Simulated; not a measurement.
# In2Be2O6, PBE: a self-consistent calculation at fixed positions

Program: an electronic-structure code (development build), plane waves with its own PAW datasets. The cell is a known structure type with other elements put in, at an estimated volume. It was generated, and needn't be a real material.

## Input

Lengths are in Å, energies in eV and positions fractional. Keys for the starting density, mixing and convergence are left out.

```yaml
crystal:
  lattice:
    - [3.299726, 0.0, 0.0]
    - [-1.649863, 2.85765, 0.0]
    - [0.0, 0.0, 12.075192]
  atoms:
    - { symbol: In, position: [0.0, 0.0, 0.0] }
    - { symbol: In, position: [0.0, 0.0, 0.5] }
    - { symbol: Be, position: [0.66667, 0.33333, 0.25] }
    - { symbol: Be, position: [0.33333, 0.66667, 0.75] }
    - { symbol: O, position: [0.66667, 0.33333, 0.085] }
    - { symbol: O, position: [0.33333, 0.66667, 0.585] }
    - { symbol: O, position: [0.66667, 0.33333, 0.415] }
    - { symbol: O, position: [0.33333, 0.66667, 0.915] }
    - { symbol: O, position: [0.0, 0.0, 0.25] }
    - { symbol: O, position: [0.0, 0.0, 0.75] }
kpoints:
  mp_grid: { grid: [6, 6, 2], shift: [0.0, 0.0, 0.5] }
magnetization:
  spin_polarized: false
scf:
  occupations: { method: fermi_dirac }
  lower_state_search: "off"
hamiltonian:
  pseudopotentials: { kind: paw }
  xc: pbe
basis:
  ecutwfc: 420
```

## Result

- Free energy: -14784.5096 eV per cell, -1478.4510 eV per atom (its zero depends on the PAW datasets)
- Energy extrapolated to zero smearing: -14784.3635 eV per cell
- Valence electrons: 66
- k-points at the start of the run: 7
- Spin: not polarised

Electrons near each atom are the smooth valence density's integral over a sphere (radii in Å: In 1.40, Be 1.31, O 0.95). The spheres may overlap, only waves up to 11 Å⁻¹ are summed, and the values aren't ionic charges.

| Atom | Electrons |
|---|---|
| In 1 | 11.70 |
| In 2 | 11.70 |
| Be 3 | 2.07 |
| Be 4 | 2.07 |
| O 5 | 5.65 |
| O 6 | 5.65 |
| O 7 | 5.65 |
| O 8 | 5.65 |
| O 9 | 5.52 |
| O 10 | 5.52 |

Long-wave Fourier components of the smooth valence density, as its integral over the cell times exp(-iG·r), in electrons:

| h k l | d, Å | Re | Im |
|---|---|---|---|
| 0 0 2 | 6.038 | 18.8 | 0.00 |
| 0 0 4 | 3.019 | 15.3 | 0.00 |
| 0 1 0 | 2.858 | 14.0 | 0.00 |
| 1 0 0 | 2.858 | 14.0 | 0.00 |
| 1 -1 0 | 2.858 | 14.0 | 0.00 |
| 0 1 1 | 2.781 | -8.09 | 0.00 |
| 0 1 -1 | 2.781 | 8.09 | 0.00 |
| 1 0 1 | 2.781 | 8.09 | 0.00 |
| 1 0 -1 | 2.781 | -8.09 | 0.00 |
| 1 -1 1 | 2.781 | -8.09 | 0.00 |
| 1 -1 -1 | 2.781 | 8.09 | 0.00 |
| 0 1 2 | 2.583 | 1.58 | 0.00 |
| 0 1 -2 | 2.583 | 1.58 | 0.00 |
| 1 0 2 | 2.583 | 1.58 | 0.00 |

This state isn't known to be the ground state.
